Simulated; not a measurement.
# Ce2S2, r2SCAN with spin-orbit coupling: a self-consistent calculation at fixed positions

Program: an electronic-structure code (development build), plane waves with its own PAW datasets. The cell is strained, with displaced atoms. It was generated, and needn't be a real material.

## Input

Lengths are in Å, energies in eV and positions fractional. Keys for the starting density, mixing and convergence are left out.

```yaml
crystal:
  lattice:
    - [-2.908155, 5.7036, 2.834141]
    - [2.934431, -0.00587, 2.872157]
    - [2.967328, 2.900771, -0.038768]
  atoms:
    - { symbol: Ce, position: [0.996673, 0.004866, 0.001737], spin: 1, spin_axis: [-0.59138, 0.11645, 0.79794] }
    - { symbol: Ce, position: [0.478235, 0.514759, 0.00634], spin: 1, spin_axis: [-0.59138, 0.11645, 0.79794] }
    - { symbol: S, position: [0.240109, 0.681321, 0.451401] }
    - { symbol: S, position: [0.73415, 0.119267, 0.53474] }
kpoints:
  mp_grid: { grid: [3, 5, 5], shift: [0.5, 0.0, 0.5] }
magnetization:
  noncollinear: true
  spin_orbit: true
scf:
  occupations: { method: gaussian, width: 0.0133 }
hamiltonian:
  pseudopotentials: { kind: paw_fr }
  xc: r2scan
basis:
  ecutwfc: 500
```

## Result

- Free energy: -14968.9576 eV per cell, -3742.2394 eV per atom (its zero depends on the PAW datasets)
- Energy extrapolated to zero smearing: -14968.9574 eV per cell
- Valence electrons: 36
- k-points at the start of the run: 75
- Spin: spinor wavefunctions
- Total spin moment of the cell: about (-1.4, 0.3, 1.9) μB

Electrons near each atom are the smooth valence density's integral over a sphere (radii in Å: Ce 1.40, S 1.32). The spheres may overlap, only waves up to 11 Å⁻¹ are summed, and the values aren't ionic charges. The spin moments are the program's own, under a smooth weight round each atom that overlaps its neighbours', so an atom can show some of a neighbour's spin and they needn't add up to the total.

| Atom | Electrons | Spin moment (x, y, z), μB |
|---|---|---|
| Ce 1 | 9.42 | -0.56, 0.11, 0.76 |
| Ce 2 | 9.49 | -0.53, 0.10, 0.72 |
| S 3 | 5.60 | -0.01, 0.00, 0.01 |
| S 4 | 5.54 | -0.01, 0.00, 0.01 |

Long-wave Fourier components of the smooth valence density, as the integral over the cell of the density times exp(-iG·r), in electrons:

| h k l | d, Å | Re | Im |
|---|---|---|---|
| 1 0 0 | 6.633 | -0.11 | -1.15 |
| 0 1 1 | 3.538 | 0.39 | 0.86 |
| 1 0 1 | 3.514 | -1.62 | -0.76 |
| 0 1 0 | 3.490 | 1.10 | 1.14 |
| 0 0 1 | 3.397 | 4.84 | -0.56 |
| 1 -1 0 | 3.347 | 5.42 | 4.84 |
| 1 1 1 | 3.337 | 6.28 | -4.47 |
| 2 0 0 | 3.317 | 4.33 | 0.65 |
| 1 -1 -1 | 2.944 | 13.0 | -1.43 |
| 1 1 0 | 2.882 | 12.2 | 3.33 |
| 2 0 1 | 2.877 | 13.2 | 2.10 |
| 1 0 -1 | 2.695 | 1.32 | -0.50 |
| 2 -1 0 | 2.655 | -0.35 | -0.75 |
| 2 1 1 | 2.624 | -0.09 | -0.58 |

This state isn't known to be the ground state. An open f shell has many self-consistent states, and a run often ends in a higher one.
